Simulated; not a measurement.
# Li2PbSiS4, a composed functional: a self-consistent calculation at fixed positions

Program: an electronic-structure code (development build), plane waves with its own PAW datasets. The cell is a slab in vacuum. It was generated, and needn't be a real material.

## Input

Lengths are in Å, energies in eV and positions fractional. Keys for the starting density, mixing and convergence are left out.

```yaml
crystal:
  lattice:
    - [6.071305, 0.0, 0.0]
    - [-0.840838, -5.744152, 0.0]
    - [0.0, 0.0, 19.96194449]
  atoms:
    - { symbol: Li, position: [0.856944, 0.397699, 0.54273192] }
    - { symbol: Li, position: [0.377971, 0.91272, 0.54589302] }
    - { symbol: Pb, position: [0.387556, 0.411163, 0.42629036] }
    - { symbol: Si, position: [0.884847, 0.911128, 0.42581022] }
    - { symbol: S, position: [0.027903, 0.055262, 0.51893713] }
    - { symbol: S, position: [0.930665, 0.562347, 0.4262536] }
    - { symbol: S, position: [0.516922, 0.573649, 0.57418978] }
    - { symbol: S, position: [0.53924, 0.930584, 0.43044237] }
kpoints:
  mp_grid: { grid: [3, 3, 1], shift: [0.5, 0.5, 0.0] }
magnetization:
  spin_polarized: false
scf:
  occupations: { method: cold, width: 0.0366 }
  lower_state_search: "off"
hamiltonian:
  pseudopotentials: { kind: paw }
  xc: { exchange: r2scan, correlation: pbe }
efield:
  axis: 3
  dipole_correction: true
basis:
  ecutwfc: 500
```

## Result

- Free energy: -16596.2759 eV per cell, -2074.5345 eV per atom (its zero depends on the PAW datasets)
- Energy extrapolated to zero smearing: -16596.2759 eV per cell
- Valence electrons: 48
- k-points at the start of the run: 5
- Spin: not polarised

Electrons near each atom are the smooth valence density's integral over a sphere (radii in Å: Li 1.40, Pb 1.40, Si 1.40, S 1.32). The spheres may overlap, only waves up to 11 Å⁻¹ are summed, and the values aren't ionic charges.

| Atom | Electrons |
|---|---|
| Li 1 | 2.59 |
| Li 2 | 2.71 |
| Pb 3 | 11.72 |
| Si 4 | 3.70 |
| S 5 | 5.37 |
| S 6 | 5.41 |
| S 7 | 5.14 |
| S 8 | 5.39 |

Long-wave Fourier components of the smooth valence density, as its integral over the cell times exp(-iG·r), in electrons:

| h k l | d, Å | Re | Im |
|---|---|---|---|
| 0 0 1 | 19.962 | -43.2 | -7.98 |
| 0 0 2 | 9.981 | 30.4 | 13.1 |
| 0 0 3 | 6.654 | -14.1 | -14.0 |
| 1 0 0 | 6.007 | -7.45 | -2.36 |
| 1 0 1 | 5.753 | 4.97 | 3.35 |
| 1 0 -1 | 5.753 | 7.37 | 1.01 |
| 0 1 0 | 5.744 | -7.26 | -0.14 |
| 0 1 1 | 5.520 | 4.81 | 2.31 |
| 0 1 -1 | 5.520 | 7.04 | -1.64 |
| 1 0 2 | 5.147 | -0.62 | -3.91 |
| 1 0 -2 | 5.147 | -4.90 | 0.65 |
| 0 0 4 | 4.990 | -0.83 | 10.7 |
| 0 1 2 | 4.979 | -0.47 | -4.36 |
| 0 1 -2 | 4.979 | -4.33 | 2.80 |

This state isn't known to be the ground state.
